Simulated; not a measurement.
# F6NaMnCs2, PBE: a self-consistent calculation at fixed positions

Program: an electronic-structure code (development build), plane waves with its own PAW datasets. The cell is strained, with displaced atoms. It was generated, and needn't be a real material.

## Input

Lengths are in Å, energies in eV and positions fractional. Keys for the starting density, mixing and convergence are left out.

```yaml
crystal:
  lattice:
    - [-0.143025, 4.351478, 4.427565]
    - [4.224441, -0.08255, 4.36709]
    - [4.157812, 4.224373, -0.015921]
  atoms:
    - { symbol: F, position: [0.776577, 0.221975, 0.21803] }
    - { symbol: F, position: [0.223365, 0.792691, 0.195296] }
    - { symbol: F, position: [0.225597, 0.733857, 0.801754] }
    - { symbol: F, position: [0.78167, 0.215104, 0.79913] }
    - { symbol: F, position: [0.208394, 0.221987, 0.78912] }
    - { symbol: F, position: [0.780968, 0.772472, 0.223725] }
    - { symbol: Na, position: [0.496368, 0.475887, 0.483119] }
    - { symbol: Mn, position: [0.980818, 0.004695, 0.015768] }
    - { symbol: Cs, position: [0.249758, 0.23798, 0.236841] }
    - { symbol: Cs, position: [0.751868, 0.752933, 0.759689] }
kpoints:
  mp_grid: { grid: [4, 4, 4], shift: [0.0, 0.0, 0.5] }
magnetization:
  spin_polarized: false
scf:
  occupations: { method: fermi_dirac }
  lower_state_search: "off"
hamiltonian:
  pseudopotentials: { kind: paw }
  xc: pbe
basis:
  ecutwfc: 420
```

## Result

- Free energy: -21585.1028 eV per cell, -2158.5103 eV per atom (its zero depends on the PAW datasets)
- Energy extrapolated to zero smearing: -21584.9147 eV per cell
- Valence electrons: 84
- k-points at the start of the run: 32
- Spin: not polarised

Electrons near each atom are the smooth valence density's integral over a sphere (radii in Å: F 0.96, Na 1.40, Mn 1.40, Cs 1.40). The spheres may overlap, only waves up to 11 Å⁻¹ are summed, and the values aren't ionic charges.

| Atom | Electrons |
|---|---|
| F 1 | 6.76 |
| F 2 | 6.73 |
| F 3 | 6.68 |
| F 4 | 6.74 |
| F 5 | 6.71 |
| F 6 | 6.71 |
| Na 7 | 8.26 |
| Mn 8 | 15.87 |
| Cs 9 | 6.73 |
| Cs 10 | 6.73 |

Long-wave Fourier components of the smooth valence density, as its integral over the cell times exp(-iG·r), in electrons:

| h k l | d, Å | Re | Im |
|---|---|---|---|
| 1 0 0 | 5.130 | 12.4 | 1.30 |
| 0 1 0 | 5.036 | 11.3 | -1.43 |
| 0 0 1 | 4.930 | 15.9 | -2.23 |
| 1 1 1 | 4.905 | 11.3 | -2.15 |
| 1 1 0 | 4.405 | 22.4 | 2.72 |
| 1 0 1 | 4.325 | 23.4 | 0.19 |
| 0 1 1 | 4.258 | 22.1 | -1.35 |
| 1 -1 0 | 3.111 | 13.5 | 2.19 |
| 2 1 1 | 3.101 | 13.9 | 4.02 |
| 1 0 -1 | 3.088 | 13.9 | -0.06 |
| 0 1 -1 | 3.071 | 14.2 | 3.11 |
| 1 2 1 | 3.035 | 12.3 | -0.30 |
| 1 1 2 | 2.963 | 13.7 | 1.31 |
| 2 1 0 | 2.676 | 1.01 | 0.55 |

This state isn't known to be the ground state.
